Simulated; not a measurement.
# Sb2Be2Na2, a composed functional: a self-consistent calculation at fixed positions

Program: an electronic-structure code (development build), plane waves with its own PAW datasets. The cell is a known structure type with other elements put in, at an estimated volume, with no exact symmetry. It was generated, and needn't be a real material.

## Input

Lengths are in Å, energies in eV and positions fractional. Keys for the starting density, mixing and convergence are left out.

```yaml
crystal:
  lattice:
    - [4.1435257, 0.00544777, -0.00127701]
    - [-2.06704494, 3.56971422, 0.00365127]
    - [-0.00287203, 0.00782302, 9.28393919]
  atoms:
    - { symbol: Sb, position: [0.317412, 0.655824, 0.248155] }
    - { symbol: Sb, position: [0.664399, 0.331103, 0.752183] }
    - { symbol: Be, position: [0.334348, 0.648557, 0.749863] }
    - { symbol: Be, position: [0.673673, 0.327111, 0.246789] }
    - { symbol: Na, position: [0.020505, 0.01582, 0.002125] }
    - { symbol: Na, position: [0.994403, 0.982013, 0.500392] }
kpoints:
  mp_grid: { grid: [5, 5, 2], shift: [0.0, 0.0, 0.0] }
magnetization:
  spin_polarized: false
scf:
  occupations: { method: fermi_dirac }
  lower_state_search: "off"
hamiltonian:
  pseudopotentials: { kind: paw }
  xc: { exchange: r2scan, correlation: pbe }
basis:
  ecutwfc: 500
```

## Result

- Free energy: -16163.5087 eV per cell, -2693.9181 eV per atom (its zero depends on the PAW datasets)
- Energy extrapolated to zero smearing: -16163.5086 eV per cell
- Valence electrons: 52
- k-points at the start of the run: 26
- Spin: not polarised

Electrons near each atom are the smooth valence density's integral over a sphere (radii in Å: Sb 1.40, Be 1.31, Na 1.40). The spheres may overlap, only waves up to 11 Å⁻¹ are summed, and the values aren't ionic charges.

| Atom | Electrons |
|---|---|
| Sb 1 | 13.34 |
| Sb 2 | 13.34 |
| Be 3 | 1.86 |
| Be 4 | 1.86 |
| Na 5 | 8.22 |
| Na 6 | 8.20 |

Long-wave Fourier components of the smooth valence density, as the integral over the cell of the density times exp(-iG·r), in electrons:

| h k l | d, Å | Re | Im |
|---|---|---|---|
| 0 0 1 | 9.284 | 0.39 | -0.09 |
| 0 0 2 | 4.642 | -10.7 | -0.24 |
| 1 0 0 | 3.588 | 3.87 | -1.20 |
| 1 -1 0 | 3.580 | 2.86 | -0.86 |
| 0 1 0 | 3.572 | 2.54 | -0.41 |
| 1 0 1 | 3.348 | -16.3 | -2.21 |
| 1 0 -1 | 3.347 | 15.9 | -0.02 |
| 1 -1 -1 | 3.342 | -15.6 | -0.01 |
| 1 -1 1 | 3.339 | 15.4 | 0.62 |
| 0 1 1 | 3.336 | 15.3 | -0.99 |
| 0 1 -1 | 3.332 | -15.5 | -2.03 |
| 0 0 3 | 3.095 | -0.73 | -0.22 |
| 1 0 2 | 2.840 | 20.8 | -0.41 |
| 1 0 -2 | 2.839 | 21.6 | 0.07 |

This state isn't known to be the ground state.
